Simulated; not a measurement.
# Ir6Hf2B8, a composed functional: a self-consistent calculation at fixed positions

Program: an electronic-structure code (development build), plane waves with its own PAW datasets. The cell is a slab in vacuum. It was generated, and needn't be a real material.

## Input

Lengths are in Å, energies in eV and positions fractional. Keys for the starting density, mixing and convergence are left out.

```yaml
crystal:
  lattice:
    - [3.375035, 0.0, 0.0]
    - [0.138575, 12.908208, 0.0]
    - [0.0, 0.0, 20.08391057]
  atoms:
    - { symbol: Ir, position: [0.764605, 0.171214, 0.46060286] }
    - { symbol: Ir, position: [0.240479, 0.699475, 0.53274572] }
    - { symbol: Ir, position: [0.816843, 0.589561, 0.46310795] }
    - { symbol: Ir, position: [0.225024, 0.414883, 0.49535086] }
    - { symbol: Ir, position: [0.769061, 0.899916, 0.42608776] }
    - { symbol: Ir, position: [0.189986, 0.0171, 0.49863801] }
    - { symbol: Hf, position: [0.274022, 0.219959, 0.57677565] }
    - { symbol: Hf, position: [0.778255, 0.865223, 0.57470989] }
    - { symbol: B, position: [0.052345, 0.552279, 0.57602397] }
    - { symbol: B, position: [0.501956, 0.546699, 0.57543742] }
    - { symbol: B, position: [0.737934, 0.06852, 0.52900055] }
    - { symbol: B, position: [0.222779, 0.269261, 0.45526007] }
    - { symbol: B, position: [0.768024, 0.74848, 0.49228571] }
    - { symbol: B, position: [0.30556, 0.532567, 0.42322435] }
    - { symbol: B, position: [0.768124, 0.33615, 0.51316068] }
    - { symbol: B, position: [0.224752, 0.84679, 0.47826156] }
kpoints:
  mp_grid: { grid: [5, 2, 1], shift: [0.5, 0.0, 0.0] }
magnetization:
  spin_polarized: false
scf:
  occupations: { method: fermi_dirac }
  lower_state_search: "off"
hamiltonian:
  pseudopotentials: { kind: paw }
  xc:
    exchange: { pbe: { weight: 1.0, kappa: 0.876, mu: 0.2452 } }
    correlation: { pbe: { weight: 1.0, beta: 0.0671 } }
efield:
  axis: 3
  dipole_correction: true
basis:
  ecutwfc: 420
```

## Result

- Free energy: -104623.5006 eV per cell, -6538.9688 eV per atom (its zero depends on the PAW datasets)
- Energy extrapolated to zero smearing: -104623.3354 eV per cell
- Valence electrons: 178
- k-points at the start of the run: 6
- Spin: not polarised

Electrons near each atom are the smooth valence density's integral over a sphere (radii in Å: Ir 1.40, Hf 1.40, B 1.15). The spheres may overlap, only waves up to 11 Å⁻¹ are summed, and the values aren't ionic charges.

| Atom | Electrons |
|---|---|
| Ir 1 | 16.44 |
| Ir 2 | 16.71 |
| Ir 3 | 16.47 |
| Ir 4 | 16.54 |
| Ir 5 | 16.09 |
| Ir 6 | 16.69 |
| Hf 7 | 23.83 |
| Hf 8 | 23.98 |
| B 9 | 3.14 |
| B 10 | 3.01 |
| B 11 | 4.01 |
| B 12 | 3.12 |
| B 13 | 3.62 |
| B 14 | 3.06 |
| B 15 | 3.23 |
| B 16 | 3.29 |

Long-wave Fourier components of the smooth valence density, as its integral over the cell times exp(-iG·r), in electrons:

| h k l | d, Å | Re | Im |
|---|---|---|---|
| 0 0 1 | 20.084 | -166 | 11.6 |
| 0 1 0 | 12.908 | 19.8 | 4.66 |
| 0 1 1 | 10.859 | -15.2 | -0.78 |
| 0 1 -1 | 10.859 | -18.8 | -7.34 |
| 0 0 2 | 10.042 | 132 | -19.1 |
| 0 1 2 | 7.926 | 7.43 | -3.42 |
| 0 1 -2 | 7.926 | 12.1 | 8.30 |
| 0 0 3 | 6.695 | -87.1 | 20.2 |
| 0 2 0 | 6.454 | -10.8 | 3.02 |
| 0 2 1 | 6.145 | 6.36 | -14.9 |
| 0 2 -1 | 6.145 | 11.3 | 12.1 |
| 0 1 3 | 5.943 | 0.78 | 6.97 |
| 0 1 -3 | 5.943 | -0.95 | -7.55 |
| 0 2 2 | 5.429 | 1.53 | 20.9 |

This state isn't known to be the ground state.
